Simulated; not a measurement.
# As2Zn2CuO8, BLYP: a self-consistent calculation at fixed positions

Program: an electronic-structure code (development build), plane waves with its own PAW datasets. The cell is strained, with displaced atoms. It was generated, and needn't be a real material.

## Input

Lengths are in Å, energies in eV and positions fractional. Keys for the starting density, mixing and convergence are left out.

```yaml
crystal:
  lattice:
    - [5.216683, -0.001138, 0.003766]
    - [0.388548, 6.700773, 0.044547]
    - [-2.039691, -1.690687, 4.665075]
  atoms:
    - { symbol: As, position: [0.856996, 0.278285, 0.13656] }
    - { symbol: As, position: [0.172831, 0.702705, 0.867239] }
    - { symbol: Zn, position: [0.268734, 0.187455, 0.771859] }
    - { symbol: Zn, position: [0.7714, 0.833086, 0.25304] }
    - { symbol: Cu, position: [0.516823, 0.496629, 0.502972] }
    - { symbol: O, position: [0.629098, 0.150104, 0.784301] }
    - { symbol: O, position: [0.326695, 0.813377, 0.195758] }
    - { symbol: O, position: [0.188707, 0.336237, 0.131193] }
    - { symbol: O, position: [0.819222, 0.679159, 0.873647] }
    - { symbol: O, position: [0.741378, 0.492609, 0.253595] }
    - { symbol: O, position: [0.25366, 0.484789, 0.718311] }
    - { symbol: O, position: [0.894142, 0.099305, 0.272983] }
    - { symbol: O, position: [0.094567, 0.878754, 0.696788] }
kpoints:
  mp_grid: { grid: [4, 3, 4], shift: [0.5, 0.5, 0.0] }
magnetization:
  spin_polarized: false
scf:
  occupations: { method: fermi_dirac }
  lower_state_search: "off"
hamiltonian:
  pseudopotentials: { kind: paw }
  xc: blyp
basis:
  ecutwfc: 420
```

## Result

- Free energy: -27571.6159 eV per cell, -2120.8935 eV per atom (its zero depends on the PAW datasets)
- Energy extrapolated to zero smearing: -27571.5463 eV per cell
- Valence electrons: 121
- k-points at the start of the run: 24
- Spin: not polarised

Electrons near each atom are the smooth valence density's integral over a sphere (radii in Å: As 1.40, Zn 1.40, Cu 1.40, O 0.95). The spheres may overlap, only waves up to 11 Å⁻¹ are summed, and the values aren't ionic charges.

| Atom | Electrons |
|---|---|
| As 1 | 17.35 |
| As 2 | 17.62 |
| Zn 3 | 11.50 |
| Zn 4 | 11.30 |
| Cu 5 | 18.37 |
| O 6 | 5.74 |
| O 7 | 5.89 |
| O 8 | 5.71 |
| O 9 | 5.67 |
| O 10 | 5.95 |
| O 11 | 6.00 |
| O 12 | 5.95 |
| O 13 | 5.80 |

Long-wave Fourier components of the smooth valence density, as its integral over the cell times exp(-iG·r), in electrons:

| h k l | d, Å | Re | Im |
|---|---|---|---|
| 0 1 0 | 6.315 | -16.6 | -0.62 |
| 1 0 0 | 4.812 | 3.18 | -0.16 |
| 0 0 1 | 4.678 | 7.26 | -0.20 |
| 0 1 -1 | 4.558 | 14.3 | 0.70 |
| 1 0 -1 | 4.268 | -11.0 | 1.68 |
| 1 1 -1 | 4.002 | 8.10 | 4.00 |
| 1 -1 0 | 3.979 | 11.0 | -0.10 |
| 1 1 0 | 3.692 | 18.7 | 4.17 |
| 0 1 1 | 3.272 | 6.45 | -1.94 |
| 1 -1 -1 | 3.203 | -43.9 | 3.91 |
| 0 2 0 | 3.158 | -12.3 | 0.78 |
| 0 2 -1 | 3.151 | -57.3 | -3.05 |
| 1 2 -1 | 2.885 | 15.8 | -1.47 |
| 1 -1 1 | 2.884 | -6.84 | 2.27 |

This state isn't known to be the ground state.
